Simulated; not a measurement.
# La2Au4, PBE: a self-consistent calculation at fixed positions

Program: an electronic-structure code (development build), plane waves with its own PAW datasets. The cell is a known structure type with other elements put in, at an estimated volume, with no exact symmetry. It was generated, and needn't be a real material.

## Input

Lengths are in Å, energies in eV and positions fractional. Keys for the starting density, mixing and convergence are left out.

```yaml
crystal:
  lattice:
    - [-0.01637251, 3.9256053, 3.97034775]
    - [3.95856365, 0.08143393, 3.87254229]
    - [4.05566099, 3.92489719, -0.0156644]
  atoms:
    - { symbol: La, position: [0.007094, 0.010453, 0.015428] }
    - { symbol: La, position: [0.198943, 0.238307, 0.309729] }
    - { symbol: Au, position: [0.601257, 0.665932, 0.593017] }
    - { symbol: Au, position: [0.127397, 0.607402, 0.651719] }
    - { symbol: Au, position: [0.63408, 0.617709, 0.13498] }
    - { symbol: Au, position: [0.601823, 0.127678, 0.639923] }
kpoints:
  mp_grid: { grid: [4, 4, 4], shift: [0.5, 0.5, 0.5] }
magnetization:
  spin_polarized: false
scf:
  occupations: { method: fermi_dirac, width: 0.0238 }
  lower_state_search: "off"
hamiltonian:
  pseudopotentials: { kind: paw }
  xc: pbe
basis:
  ecutwfc: 420
```

## Result

- Free energy: -65099.6676 eV per cell, -10849.9446 eV per atom (its zero depends on the PAW datasets)
- Energy extrapolated to zero smearing: -65099.6597 eV per cell
- Valence electrons: 98
- k-points at the start of the run: 32
- Spin: not polarised

Electrons near each atom are the smooth valence density's integral over a sphere (radii in Å: La 1.40, Au 1.40). The spheres may overlap, only waves up to 11 Å⁻¹ are summed, and the values aren't ionic charges.

| Atom | Electrons |
|---|---|
| La 1 | 8.34 |
| La 2 | 8.37 |
| Au 3 | 18.06 |
| Au 4 | 18.05 |
| Au 5 | 18.04 |
| Au 6 | 18.06 |

Long-wave Fourier components of the smooth valence density, as its integral over the cell times exp(-iG·r), in electrons:

| h k l | d, Å | Re | Im |
|---|---|---|---|
| 1 0 0 | 4.595 | -15.1 | 11.9 |
| 0 0 1 | 4.592 | -17.0 | 14.2 |
| 1 1 1 | 4.572 | -17.3 | -14.0 |
| 0 1 0 | 4.446 | -12.9 | 14.7 |
| 0 1 1 | 4.013 | 0.37 | 0.79 |
| 1 1 0 | 3.927 | -4.49 | -3.04 |
| 1 0 1 | 3.883 | 9.79 | 0.05 |
| 1 0 -1 | 2.848 | 6.12 | 2.81 |
| 1 1 2 | 2.820 | 6.84 | -7.28 |
| 2 1 1 | 2.792 | 6.69 | -0.85 |
| 1 2 1 | 2.767 | 6.76 | 1.13 |
| 1 -1 0 | 2.762 | 5.98 | 3.68 |
| 0 1 -1 | 2.732 | 4.82 | -2.25 |
| 0 1 2 | 2.437 | 17.0 | 14.8 |

This state isn't known to be the ground state.
